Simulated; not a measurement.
# MoCl6K2, PBE0: a self-consistent calculation at fixed positions

Program: an electronic-structure code (development build), plane waves with its own PAW datasets. The cell matches entry 1535942 of the Crystallography Open Database, at 1.016 times its volume per atom.

## Input

Lengths are in Å, energies in eV and positions fractional. Keys for the starting density, mixing and convergence are left out.

```yaml
crystal:
  lattice:
    - [0.0, 4.951944, 4.951944]
    - [4.951944, 0.0, 4.951944]
    - [4.951944, 4.951944, 0.0]
  atoms:
    - { symbol: Mo, position: [0.0, 0.0, 0.0] }
    - { symbol: Cl, position: [0.765, 0.235, 0.235] }
    - { symbol: Cl, position: [0.235, 0.765, 0.235] }
    - { symbol: Cl, position: [0.235, 0.765, 0.765] }
    - { symbol: Cl, position: [0.765, 0.235, 0.765] }
    - { symbol: Cl, position: [0.235, 0.235, 0.765] }
    - { symbol: Cl, position: [0.765, 0.765, 0.235] }
    - { symbol: K, position: [0.25, 0.25, 0.25] }
    - { symbol: K, position: [0.75, 0.75, 0.75] }
kpoints:
  mp_grid: { grid: [2, 2, 2], shift: [0, 0, 0] }
magnetization:
  spin_polarized: false
scf:
  occupations: { method: fermi_dirac, width: 0.0251 }
hamiltonian:
  pseudopotentials: { kind: paw }
  xc: pbe0
basis:
  ecutwfc: 420
```

## Result

The hybrid ran on the mesh above. Its free energy and density were then corrected to a 3×3×3 mesh, by adding the change that a PBE run showed between the two meshes.

- Free energy: -14529.0592 eV per cell, -1614.3399 eV per atom (its zero depends on the PAW datasets)
- Valence electrons: 74
- k-points at the start of the run: 3
- Spin: not polarised

Electrons near each atom are the smooth valence density's integral over a sphere (radii in Å: Mo 1.40, Cl 1.28, K 1.40). The spheres may overlap, only waves up to 11 Å⁻¹ are summed, and the values aren't ionic charges.

| Atom | Electrons |
|---|---|
| Mo 1 | 12.77 |
| Cl 2 | 6.29 |
| Cl 3 | 6.29 |
| Cl 4 | 6.29 |
| Cl 5 | 6.29 |
| Cl 6 | 6.29 |
| Cl 7 | 6.29 |
| K 8 | 7.78 |
| K 9 | 7.78 |

Long-wave Fourier components of the smooth valence density, as its integral over the cell times exp(-iG·r), in electrons:

| h k l | d, Å | Re | Im |
|---|---|---|---|
| 0 1 0 | 5.718 | 14.7 | 0.00 |
| 1 0 0 | 5.718 | 14.7 | 0.00 |
| 0 0 1 | 5.718 | 14.7 | 0.00 |
| 1 1 1 | 5.718 | 14.7 | 0.00 |
| 0 1 1 | 4.952 | 8.18 | 0.00 |
| 1 0 1 | 4.952 | 8.18 | 0.00 |
| 1 1 0 | 4.952 | 8.18 | 0.00 |
| 1 2 1 | 3.502 | 11.8 | 0.00 |
| 1 -1 0 | 3.502 | 11.8 | 0.00 |
| 2 1 1 | 3.502 | 11.8 | 0.00 |
| 0 1 -1 | 3.502 | 11.8 | 0.00 |
| 1 0 -1 | 3.502 | 11.8 | 0.00 |
| 1 1 2 | 3.502 | 11.8 | 0.00 |
| 0 2 1 | 2.986 | 6.86 | 0.00 |

This state isn't known to be the ground state.
